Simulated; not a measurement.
# Dy2S4Rb2, PBE: a self-consistent calculation at fixed positions

Program: an electronic-structure code (development build), plane waves with its own PAW datasets. The cell is a known structure type with other elements put in, at an estimated volume. It was generated, and needn't be a real material.

## Input

Lengths are in Å, energies in eV and positions fractional. Keys for the starting density, mixing and convergence are left out.

```yaml
crystal:
  lattice:
    - [0.0, 6.94615824, 0.0]
    - [4.01036744, 0.0, 0.0]
    - [-2.00518372, 1.15768941, 7.59443025]
  atoms:
    - { symbol: Dy, position: [0.25, 0.25, 0.5], spin: 5.0 }
    - { symbol: Dy, position: [0.75, 0.75, 0.5], spin: -5.0 }
    - { symbol: S, position: [0.38475, 0.84575, 0.6915] }
    - { symbol: S, position: [0.88475, 0.34575, 0.6915] }
    - { symbol: S, position: [0.11525, 0.65425, 0.3085] }
    - { symbol: S, position: [0.61525, 0.15425, 0.3085] }
    - { symbol: Rb, position: [0.0, 0.0, 0.0] }
    - { symbol: Rb, position: [0.5, 0.5, 0.0] }
kpoints:
  mp_grid: { grid: [3, 5, 3], shift: [0.0, 0.5, 0.5] }
magnetization:
  spin_polarized: true
scf:
  occupations: { method: fermi_dirac }
hamiltonian:
  pseudopotentials: { kind: paw }
  xc: pbe
total_charge: 1
basis:
  ecutwfc: 420
```

## Result

- Free energy: -31375.0575 eV per cell, -3921.8822 eV per atom (its zero depends on the PAW datasets)
- Energy extrapolated to zero smearing: -31374.9442 eV per cell
- Valence electrons: 81
- k-points at the start of the run: 23
- Spin: collinear
- Total spin moment of the cell: about 0.0 μB

Electrons near each atom are the smooth valence density's integral over a sphere (radii in Å: Dy 1.40, S 1.32, Rb 1.40). The spheres may overlap, only waves up to 11 Å⁻¹ are summed, and the values aren't ionic charges. The spin moments are the program's own, from other spheres that don't overlap.

| Atom | Electrons | Spin moment, μB |
|---|---|---|
| Dy 1 | 17.67 | 4.93 |
| Dy 2 | 17.67 | -4.93 |
| S 3 | 5.32 | 0.04 |
| S 4 | 5.32 | -0.04 |
| S 5 | 5.32 | 0.04 |
| S 6 | 5.32 | -0.04 |
| Rb 7 | 7.47 | 0.00 |
| Rb 8 | 7.47 | 0.00 |

Long-wave Fourier components of the smooth valence density, as its integral over the cell times exp(-iG·r), in electrons:

| h k l | d, Å | Re | Im |
|---|---|---|---|
| 0 0 1 | 7.594 | -28.6 | 0.00 |
| 0 0 2 | 3.797 | 28.6 | 0.00 |
| 1 1 0 | 3.433 | -15.8 | 0.00 |
| 1 -1 1 | 3.433 | -15.8 | 0.00 |
| 2 0 0 | 3.433 | -15.8 | 0.00 |
| 1 1 -1 | 3.322 | 24.0 | 0.00 |
| 1 -1 0 | 3.322 | 24.0 | 0.00 |
| 2 0 1 | 3.322 | 24.0 | 0.00 |
| 2 0 -1 | 2.965 | 42.2 | 0.00 |
| 1 1 1 | 2.965 | 42.2 | 0.00 |
| 1 -1 2 | 2.965 | 42.2 | 0.00 |
| 1 1 -2 | 2.762 | -10.8 | 0.00 |
| 1 -1 -1 | 2.762 | -10.8 | 0.00 |
| 2 0 2 | 2.762 | -10.8 | 0.00 |

This state isn't known to be the ground state. An open f shell has many self-consistent states, and a run often ends in a higher one.
